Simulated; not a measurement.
# F6CaPb, PBEsol: a self-consistent calculation at fixed positions

Program: an electronic-structure code (development build), plane waves with its own PAW datasets. The cell is strained, with displaced atoms. It was generated, and needn't be a real material.

## Input

Lengths are in Å, energies in eV and positions fractional. Keys for the starting density, mixing and convergence are left out.

```yaml
crystal:
  lattice:
    - [-0.069193, 4.117304, 4.227407]
    - [4.326015, -0.022884, 4.181098]
    - [4.398172, 4.143151, -0.095041]
  atoms:
    - { symbol: F, position: [0.72462, 0.256925, 0.271491] }
    - { symbol: F, position: [0.240248, 0.756293, 0.255445] }
    - { symbol: F, position: [0.256775, 0.740774, 0.758939] }
    - { symbol: F, position: [0.74267, 0.232019, 0.767509] }
    - { symbol: F, position: [0.245581, 0.25693, 0.761364] }
    - { symbol: F, position: [0.730188, 0.764381, 0.242159] }
    - { symbol: Ca, position: [0.512034, 0.492545, 0.469613] }
    - { symbol: Pb, position: [0.997111, 0.021108, 0.989082] }
kpoints:
  mp_grid: { grid: [4, 4, 4], shift: [0.5, 0.0, 0.0] }
magnetization:
  spin_polarized: false
scf:
  occupations: { method: fermi_dirac }
  lower_state_search: "off"
hamiltonian:
  pseudopotentials: { kind: paw }
  xc: pbesol
basis:
  ecutwfc: 420
```

## Result

- Free energy: -18354.7211 eV per cell, -2294.3401 eV per atom (its zero depends on the PAW datasets)
- Energy extrapolated to zero smearing: -18354.7211 eV per cell
- Valence electrons: 66
- k-points at the start of the run: 32
- Spin: not polarised

Electrons near each atom are the smooth valence density's integral over a sphere (radii in Å: F 0.96, Ca 1.40, Pb 1.40). The spheres may overlap, only waves up to 11 Å⁻¹ are summed, and the values aren't ionic charges.

| Atom | Electrons |
|---|---|
| F 1 | 6.71 |
| F 2 | 6.70 |
| F 3 | 6.62 |
| F 4 | 6.71 |
| F 5 | 6.69 |
| F 6 | 6.67 |
| Ca 7 | 9.13 |
| Pb 8 | 12.02 |

Long-wave Fourier components of the smooth valence density, as its integral over the cell times exp(-iG·r), in electrons:

| h k l | d, Å | Re | Im |
|---|---|---|---|
| 0 0 1 | 4.991 | 3.66 | -0.76 |
| 1 0 0 | 4.949 | 0.93 | 0.63 |
| 0 1 0 | 4.884 | 3.30 | -1.60 |
| 1 1 1 | 4.848 | 1.45 | -1.64 |
| 0 1 1 | 4.395 | 29.3 | 0.76 |
| 1 1 0 | 4.250 | 28.9 | 0.56 |
| 1 0 1 | 4.141 | 28.7 | 2.19 |
| 1 0 -1 | 3.106 | 2.15 | -3.24 |
| 1 1 2 | 3.015 | 1.71 | 4.01 |
| 1 -1 0 | 3.014 | 1.97 | 1.22 |
| 1 2 1 | 3.006 | 1.76 | 1.48 |
| 0 1 -1 | 2.983 | 1.96 | -1.75 |
| 2 1 1 | 2.949 | 2.02 | -1.00 |
| 0 1 2 | 2.655 | 4.17 | -2.41 |

This state isn't known to be the ground state.
